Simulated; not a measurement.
# S2Tl8H4, PBE: a self-consistent calculation at fixed positions

Program: an electronic-structure code (development build), plane waves with its own PAW datasets. The cell is a known structure type with other elements put in, at an estimated volume. It was generated, and needn't be a real material.

## Input

Lengths are in Å, energies in eV and positions fractional. Keys for the starting density, mixing and convergence are left out.

```yaml
crystal:
  lattice:
    - [0.0, 6.173024, 0.0]
    - [5.377077, -3.086512, 0.0]
    - [-1.27174, 3.086512, -10.480969]
  atoms:
    - { symbol: S, position: [0.0745, 0.75, 0.75] }
    - { symbol: S, position: [0.9255, 0.25, 0.25] }
    - { symbol: Tl, position: [0.75852, 0.50352, 0.82208] }
    - { symbol: Tl, position: [0.07708, 0.99648, 0.67792] }
    - { symbol: Tl, position: [0.24148, 0.49648, 0.17792] }
    - { symbol: Tl, position: [0.92292, 0.00352, 0.32208] }
    - { symbol: Tl, position: [0.2825, 0.9076, 0.8892] }
    - { symbol: Tl, position: [0.2641, 0.5924, 0.6108] }
    - { symbol: Tl, position: [0.7175, 0.0924, 0.1108] }
    - { symbol: Tl, position: [0.7359, 0.4076, 0.3892] }
    - { symbol: H, position: [0.478419, 0.114689, 0.863773] }
    - { symbol: H, position: [0.227503, 0.385311, 0.636227] }
    - { symbol: H, position: [0.521581, 0.885311, 0.136227] }
    - { symbol: H, position: [0.772497, 0.614689, 0.363773] }
kpoints:
  mp_grid: { grid: [4, 4, 2], shift: [0.0, 0.0, 0.0] }
magnetization:
  spin_polarized: false
scf:
  occupations: { method: fermi_dirac, width: 0.0335 }
  lower_state_search: "off"
hamiltonian:
  pseudopotentials: { kind: paw }
  xc: pbe
basis:
  ecutwfc: 420
```

## Result

- Free energy: -93367.8585 eV per cell, -6669.1327 eV per atom (its zero depends on the PAW datasets)
- Energy extrapolated to zero smearing: -93367.8479 eV per cell
- Valence electrons: 120
- k-points at the start of the run: 20
- Spin: not polarised

Electrons near each atom are the smooth valence density's integral over a sphere (radii in Å: S 1.32, Tl 1.40, H 0.66). The spheres may overlap, only waves up to 11 Å⁻¹ are summed, and the values aren't ionic charges.

| Atom | Electrons |
|---|---|
| S 1 | 8.10 |
| S 2 | 8.10 |
| Tl 3 | 11.96 |
| Tl 4 | 11.96 |
| Tl 5 | 11.96 |
| Tl 6 | 11.96 |
| Tl 7 | 12.19 |
| Tl 8 | 12.19 |
| Tl 9 | 12.19 |
| Tl 10 | 12.19 |
| H 11 | 1.03 |
| H 12 | 1.03 |
| H 13 | 1.03 |
| H 14 | 1.03 |

Long-wave Fourier components of the smooth valence density, as its integral over the cell times exp(-iG·r), in electrons:

| h k l | d, Å | Re | Im |
|---|---|---|---|
| 1 0 0 | 5.255 | 19.8 | 0.00 |
| 1 -1 1 | 5.255 | 19.8 | 0.00 |
| 0 0 2 | 5.240 | -27.2 | 0.00 |
| 1 0 1 | 5.105 | 11.0 | 0.00 |
| 1 -1 0 | 5.105 | -11.0 | 0.00 |
| 0 1 -1 | 5.007 | 31.8 | 0.00 |
| 0 1 1 | 4.540 | -11.4 | 0.00 |
| 1 0 -1 | 4.374 | -29.4 | 0.00 |
| 1 -1 2 | 4.374 | 29.4 | 0.00 |
| 1 0 2 | 4.126 | -40.4 | 0.00 |
| 1 -1 -1 | 4.126 | -40.4 | 0.00 |
| 1 0 -2 | 3.400 | 4.07 | 0.00 |
| 1 -1 3 | 3.400 | 4.06 | 0.00 |
| 1 0 3 | 3.206 | 39.3 | 0.00 |

This state isn't known to be the ground state.
